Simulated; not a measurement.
# K2Lu2Cd2Te6, r2SCAN: a self-consistent calculation at fixed positions

Program: an electronic-structure code (development build), plane waves with its own PAW datasets. The cell is a known structure type with other elements put in, at an estimated volume. It was generated, and needn't be a real material.

## Input

Lengths are in Å, energies in eV and positions fractional. Keys for the starting density, mixing and convergence are left out.

```yaml
crystal:
  lattice:
    - [4.378271, 0.0, 0.0]
    - [2.189136, -8.295957, 0.0]
    - [0.0, 0.0, -11.499366]
  atoms:
    - { symbol: K, position: [0.74838, 0.50324, 0.25] }
    - { symbol: K, position: [0.25162, 0.49676, 0.75] }
    - { symbol: Lu, position: [0.0, 0.0, 0.5] }
    - { symbol: Lu, position: [0.0, 0.0, 0.0] }
    - { symbol: Cd, position: [0.45883, 0.08234, 0.25] }
    - { symbol: Cd, position: [0.54117, 0.91766, 0.75] }
    - { symbol: Te, position: [0.37814, 0.24372, 0.4571] }
    - { symbol: Te, position: [0.62186, 0.75628, 0.9571] }
    - { symbol: Te, position: [0.62186, 0.75628, 0.5429] }
    - { symbol: Te, position: [0.37814, 0.24372, 0.0429] }
    - { symbol: Te, position: [0.0632, 0.8736, 0.25] }
    - { symbol: Te, position: [0.9368, 0.1264, 0.75] }
kpoints:
  mp_grid: { grid: [4, 2, 2], shift: [0.0, 0.0, 0.5] }
magnetization:
  spin_polarized: false
scf:
  occupations: { method: methfessel_paxton, width: 0.018 }
  lower_state_search: "off"
hamiltonian:
  pseudopotentials: { kind: paw }
  xc: r2scan
basis:
  ecutwfc: 500
```

## Result

- Free energy: -91091.8829 eV per cell, -7590.9902 eV per atom (its zero depends on the PAW datasets)
- Energy extrapolated to zero smearing: -91091.8829 eV per cell
- Valence electrons: 204
- k-points at the start of the run: 6
- Spin: not polarised

Electrons near each atom are the smooth valence density's integral over a sphere (radii in Å: K 1.40, Lu 1.40, Cd 1.40, Te 1.40). The spheres may overlap, only waves up to 11 Å⁻¹ are summed, and the values aren't ionic charges.

| Atom | Electrons |
|---|---|
| K 1 | 7.79 |
| K 2 | 7.79 |
| Lu 3 | 22.75 |
| Lu 4 | 22.75 |
| Cd 5 | 18.83 |
| Cd 6 | 18.83 |
| Te 7 | 14.24 |
| Te 8 | 14.24 |
| Te 9 | 14.24 |
| Te 10 | 14.24 |
| Te 11 | 14.27 |
| Te 12 | 14.27 |

Long-wave Fourier components of the smooth valence density, as its integral over the cell times exp(-iG·r), in electrons:

| h k l | d, Å | Re | Im |
|---|---|---|---|
| 0 1 0 | 8.296 | 86.4 | 0.00 |
| 0 1 1 | 6.728 | -12.6 | 0.00 |
| 0 1 -1 | 6.728 | 12.6 | 0.00 |
| 0 0 2 | 5.750 | 13.9 | 0.00 |
| 0 1 2 | 4.726 | 9.94 | 0.00 |
| 0 1 -2 | 4.726 | 9.94 | 0.00 |
| 1 0 0 | 4.233 | -3.62 | 0.00 |
| 1 1 0 | 4.233 | -3.62 | 0.00 |
| 0 2 0 | 4.148 | 20.8 | 0.00 |
| 1 0 1 | 3.973 | -13.3 | 0.00 |
| 1 0 -1 | 3.973 | 13.3 | 0.00 |
| 1 1 1 | 3.973 | 13.3 | 0.00 |
| 1 1 -1 | 3.973 | -13.3 | 0.00 |
| 0 2 1 | 3.902 | -5.15 | 0.00 |

This state isn't known to be the ground state.
